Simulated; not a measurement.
# BaSnAg2S4, CAM-B3LYP: a self-consistent calculation at fixed positions

Program: an electronic-structure code (development build), plane waves with its own PAW datasets. The cell matches entry 1509717 of the Crystallography Open Database, at 1.036 times its volume per atom.

## Input

Lengths are in Å, energies in eV and positions fractional. Keys for the starting density, mixing and convergence are left out.

```yaml
crystal:
  lattice:
    - [-3.605823, 4.106702, 3.467702]
    - [3.605823, -4.106702, 3.467702]
    - [3.605823, 4.106702, -3.467702]
  atoms:
    - { symbol: Ba, position: [0.0, 0.0, 0.0] }
    - { symbol: Sn, position: [0.5, 0.0, 0.5] }
    - { symbol: Ag, position: [0.2041, 0.5, 0.7041] }
    - { symbol: Ag, position: [0.7959, 0.5, 0.2959] }
    - { symbol: S, position: [0.5335, 0.3959, 0.5262] }
    - { symbol: S, position: [0.8697, 0.0073, 0.4738] }
    - { symbol: S, position: [0.4665, 0.9927, 0.8624] }
    - { symbol: S, position: [0.1303, 0.6041, 0.1376] }
kpoints:
  mp_grid: { grid: [2, 2, 2], shift: [0, 0, 0] }
magnetization:
  spin_polarized: false
scf:
  occupations: { method: fermi_dirac, width: 0.0932 }
hamiltonian:
  pseudopotentials: { kind: paw }
  xc: cam_b3lyp
basis:
  ecutwfc: 420
```

## Result

The hybrid ran on the mesh above. Its free energy and density were then corrected to a 4×4×4 mesh, by adding the change that a BLYP run showed between the two meshes.

- Free energy: -30872.9383 eV per cell, -3859.1173 eV per atom (its zero depends on the PAW datasets)
- Valence electrons: 86
- k-points at the start of the run: 5
- Spin: not polarised

Electrons near each atom are the smooth valence density's integral over a sphere (radii in Å: Ba 1.40, Sn 1.40, Ag 1.40, S 1.32). The spheres may overlap, only waves up to 11 Å⁻¹ are summed, and the values aren't ionic charges.

| Atom | Electrons |
|---|---|
| Ba 1 | 7.28 |
| Sn 2 | 12.34 |
| Ag 3 | 18.01 |
| Ag 4 | 18.01 |
| S 5 | 5.39 |
| S 6 | 5.39 |
| S 7 | 5.39 |
| S 8 | 5.39 |

Long-wave Fourier components of the smooth valence density, as its integral over the cell times exp(-iG·r), in electrons:

| h k l | d, Å | Re | Im |
|---|---|---|---|
| 0 0 1 | 5.419 | -17.3 | 0.00 |
| 1 -1 0 | 5.419 | -17.3 | 0.00 |
| 1 0 0 | 5.299 | 1.98 | 0.00 |
| 0 1 -1 | 5.299 | 1.98 | 0.00 |
| 1 0 -1 | 4.999 | -13.2 | 0.00 |
| 0 1 0 | 4.999 | -13.2 | 0.00 |
| 1 -1 1 | 4.107 | -18.1 | 0.00 |
| 1 -1 -1 | 3.606 | 31.5 | 0.00 |
| 1 1 -1 | 3.468 | 30.2 | 0.00 |
| 2 -1 0 | 3.173 | 33.6 | 9.05 |
| 0 1 -2 | 3.173 | 33.6 | -9.05 |
| 1 0 1 | 3.173 | 33.6 | -9.05 |
| 1 -2 1 | 3.173 | 33.6 | -9.05 |
| 2 -1 -1 | 2.981 | 3.73 | -5.78 |

This state isn't known to be the ground state.
